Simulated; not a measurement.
# Nb2Ir6, r2SCAN0: a self-consistent calculation at fixed positions

Program: an electronic-structure code (development build), plane waves with its own PAW datasets. The cell is a known structure type with other elements put in, at an estimated volume. It was generated, and needn't be a real material.

## Input

Lengths are in Å, energies in eV and positions fractional. Keys for the starting density, mixing and convergence are left out.

```yaml
crystal:
  lattice:
    - [5.375544, 0.0, 0.0]
    - [0.0, 4.470854, 0.0]
    - [0.0, 0.0, 4.775924]
  atoms:
    - { symbol: Nb, position: [0.0, 0.0, 0.667] }
    - { symbol: Nb, position: [0.5, 0.5, 0.333] }
    - { symbol: Ir, position: [0.0, 0.5, 0.333] }
    - { symbol: Ir, position: [0.5, 0.0, 0.667] }
    - { symbol: Ir, position: [0.25, 0.0, 0.167] }
    - { symbol: Ir, position: [0.75, 0.0, 0.167] }
    - { symbol: Ir, position: [0.75, 0.5, 0.833] }
    - { symbol: Ir, position: [0.25, 0.5, 0.833] }
kpoints:
  mp_grid: { grid: [2, 3, 3], shift: [0, 0, 0] }
magnetization:
  spin_polarized: false
scf:
  occupations: { method: fermi_dirac, width: 0.1271 }
hamiltonian:
  pseudopotentials: { kind: paw }
  xc: r2scan0
basis:
  ecutwfc: 500
```

## Result

The hybrid ran on the mesh above. Its free energy and density were then corrected to a 4×4×4 mesh, by adding the change that an r2SCAN run showed between the two meshes.

- Free energy: -80799.2117 eV per cell, -10099.9015 eV per atom (its zero depends on the PAW datasets)
- Valence electrons: 128
- k-points at the start of the run: 8
- Spin: not polarised

Electrons near each atom are the smooth valence density's integral over a sphere (radii in Å: Nb 1.40, Ir 1.40). The spheres may overlap, only waves up to 11 Å⁻¹ are summed, and the values aren't ionic charges.

| Atom | Electrons |
|---|---|
| Nb 1 | 11.61 |
| Nb 2 | 11.61 |
| Ir 3 | 16.29 |
| Ir 4 | 16.29 |
| Ir 5 | 16.34 |
| Ir 6 | 16.34 |
| Ir 7 | 16.34 |
| Ir 8 | 16.34 |

Long-wave Fourier components of the smooth valence density, as the integral over the cell of the density times exp(-iG·r), in electrons:

| h k l | d, Å | Re | Im |
|---|---|---|---|
| 0 0 1 | 4.776 | 3.83 | 0.00 |
| 1 0 1 | 3.570 | 0.00 | -6.06 |
| 1 0 -1 | 3.570 | 0.00 | 6.06 |
| 1 1 0 | 3.437 | -6.91 | 0.00 |
| 1 -1 0 | 3.437 | -6.91 | 0.00 |
| 0 1 1 | 3.264 | 0.00 | -5.99 |
| 0 1 -1 | 3.264 | 0.00 | 5.99 |
| 1 1 1 | 2.790 | 3.10 | 0.00 |
| 1 1 -1 | 2.790 | 3.10 | 0.00 |
| 1 -1 1 | 2.790 | 3.10 | 0.00 |
| 1 -1 -1 | 2.790 | 3.10 | 0.00 |
| 2 0 0 | 2.688 | -5.84 | 0.00 |
| 0 0 2 | 2.388 | -27.7 | 0.00 |
| 2 0 1 | 2.342 | -26.7 | 0.00 |

This state isn't known to be the ground state.
